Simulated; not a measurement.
# Nb2S4, a composed functional: a self-consistent calculation at fixed positions

Program: an electronic-structure code (development build), plane waves with its own PAW datasets. The cell is a known structure type with other elements put in, at an estimated volume. It was generated, and needn't be a real material.

## Input

Lengths are in Å, energies in eV and positions fractional. Keys for the starting density, mixing and convergence are left out.

```yaml
crystal:
  lattice:
    - [3.264284, 0.0, 0.0]
    - [-1.632142, 2.826953, 0.0]
    - [0.0, 0.0, 11.892539]
  atoms:
    - { symbol: Nb, position: [0.0, 0.0, 0.25] }
    - { symbol: Nb, position: [0.0, 0.0, 0.75] }
    - { symbol: S, position: [0.3333, 0.6667, 0.384] }
    - { symbol: S, position: [0.6666, 0.3333, 0.884] }
    - { symbol: S, position: [0.3333, 0.6667, 0.116] }
    - { symbol: S, position: [0.6667, 0.3334, 0.616] }
kpoints:
  mp_grid: { grid: [6, 6, 2], shift: [0.0, 0.0, 0.0] }
magnetization:
  spin_polarized: false
scf:
  occupations: { method: methfessel_paxton, width: 0.1384 }
  lower_state_search: "off"
hamiltonian:
  pseudopotentials: { kind: paw }
  xc:
    exchange: { pbe: { weight: 1.0, kappa: 0.554, mu: 0.1932 } }
    correlation: { pbe: { weight: 1.0, beta: 0.0696 } }
basis:
  ecutwfc: 420
```

## Result

- Free energy: -12642.8721 eV per cell, -2107.1453 eV per atom (its zero depends on the PAW datasets)
- Energy extrapolated to zero smearing: -12642.8735 eV per cell
- Valence electrons: 50
- k-points at the start of the run: 26
- Spin: not polarised

Electrons near each atom are the smooth valence density's integral over a sphere (radii in Å: Nb 1.40, S 1.32). The spheres may overlap, only waves up to 11 Å⁻¹ are summed, and the values aren't ionic charges.

| Atom | Electrons |
|---|---|
| Nb 1 | 11.54 |
| Nb 2 | 11.54 |
| S 3 | 5.42 |
| S 4 | 5.42 |
| S 5 | 5.42 |
| S 6 | 5.42 |

Long-wave Fourier components of the smooth valence density, as its integral over the cell times exp(-iG·r), in electrons:

| h k l | d, Å | Re | Im |
|---|---|---|---|
| 0 0 2 | 5.946 | -19.2 | 0.00 |
| 0 0 4 | 2.973 | 3.29 | 0.00 |
| 1 0 0 | 2.827 | 7.93 | 0.00 |
| 0 1 0 | 2.827 | 7.93 | 0.00 |
| 1 -1 0 | 2.827 | 7.93 | 0.00 |
| 1 0 1 | 2.750 | -5.18 | 0.00 |
| 1 0 -1 | 2.750 | 5.18 | 0.00 |
| 0 1 1 | 2.750 | 5.18 | 0.00 |
| 0 1 -1 | 2.750 | -5.18 | 0.00 |
| 1 -1 1 | 2.750 | 5.18 | 0.00 |
| 1 -1 -1 | 2.750 | -5.18 | 0.00 |
| 1 0 2 | 2.553 | -11.4 | 0.00 |
| 1 0 -2 | 2.553 | -11.4 | 0.00 |
| 0 1 2 | 2.553 | -11.4 | 0.00 |

This state isn't known to be the ground state.
